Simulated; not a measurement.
# Rh3LuB, r2SCAN: a self-consistent calculation at fixed positions

Program: an electronic-structure code (development build), plane waves with its own PAW datasets. The cell matches entry 1511231 of the Crystallography Open Database, at 1.020 times its volume per atom.

## Input

Lengths are in Å, energies in eV and positions fractional. Keys for the starting density, mixing and convergence are left out.

```yaml
crystal:
  lattice:
    - [4.14776429, 0.0, 0.0]
    - [0.0, 4.14776429, 0.0]
    - [0.0, 0.0, 4.14776429]
  atoms:
    - { symbol: Rh, position: [0.0, 0.5, 0.5] }
    - { symbol: Rh, position: [0.5, 0.0, 0.5] }
    - { symbol: Rh, position: [0.5, 0.5, 0.0] }
    - { symbol: Lu, position: [0.0, 0.0, 0.0] }
    - { symbol: B, position: [0.5, 0.5, 0.5] }
kpoints:
  mp_grid: { grid: [4, 4, 4], shift: [0.5, 0.5, 0.5] }
magnetization:
  spin_polarized: false
scf:
  occupations: { method: fermi_dirac }
  lower_state_search: "off"
hamiltonian:
  pseudopotentials: { kind: paw }
  xc: r2scan
basis:
  ecutwfc: 500
```

## Result

- Free energy: -34150.4244 eV per cell, -6830.0849 eV per atom (its zero depends on the PAW datasets)
- Energy extrapolated to zero smearing: -34150.3773 eV per cell
- Valence electrons: 79
- k-points at the start of the run: 4
- Spin: not polarised

Electrons near each atom are the smooth valence density's integral over a sphere (radii in Å: Rh 1.40, Lu 1.40, B 1.15). The spheres may overlap, only waves up to 11 Å⁻¹ are summed, and the values aren't ionic charges.

| Atom | Electrons |
|---|---|
| Rh 1 | 16.55 |
| Rh 2 | 16.55 |
| Rh 3 | 16.55 |
| Lu 4 | 22.95 |
| B 5 | 3.50 |

Long-wave Fourier components of the smooth valence density, as its integral over the cell times exp(-iG·r), in electrons:

| h k l | d, Å | Re | Im |
|---|---|---|---|
| 0 0 1 | 4.148 | 4.89 | 0.00 |
| 0 1 0 | 4.148 | 4.89 | 0.00 |
| 1 0 0 | 4.148 | 4.89 | 0.00 |
| 0 1 1 | 2.933 | 7.70 | 0.00 |
| 0 1 -1 | 2.933 | 7.70 | 0.00 |
| 1 0 1 | 2.933 | 7.70 | 0.00 |
| 1 0 -1 | 2.933 | 7.70 | 0.00 |
| 1 1 0 | 2.933 | 7.70 | 0.00 |
| 1 -1 0 | 2.933 | 7.70 | 0.00 |
| 1 1 1 | 2.395 | 39.4 | 0.00 |
| 1 1 -1 | 2.395 | 39.4 | 0.00 |
| 1 -1 1 | 2.395 | 39.4 | 0.00 |
| 1 -1 -1 | 2.395 | 39.4 | 0.00 |
| 0 0 2 | 2.074 | 34.6 | 0.00 |

This state isn't known to be the ground state.
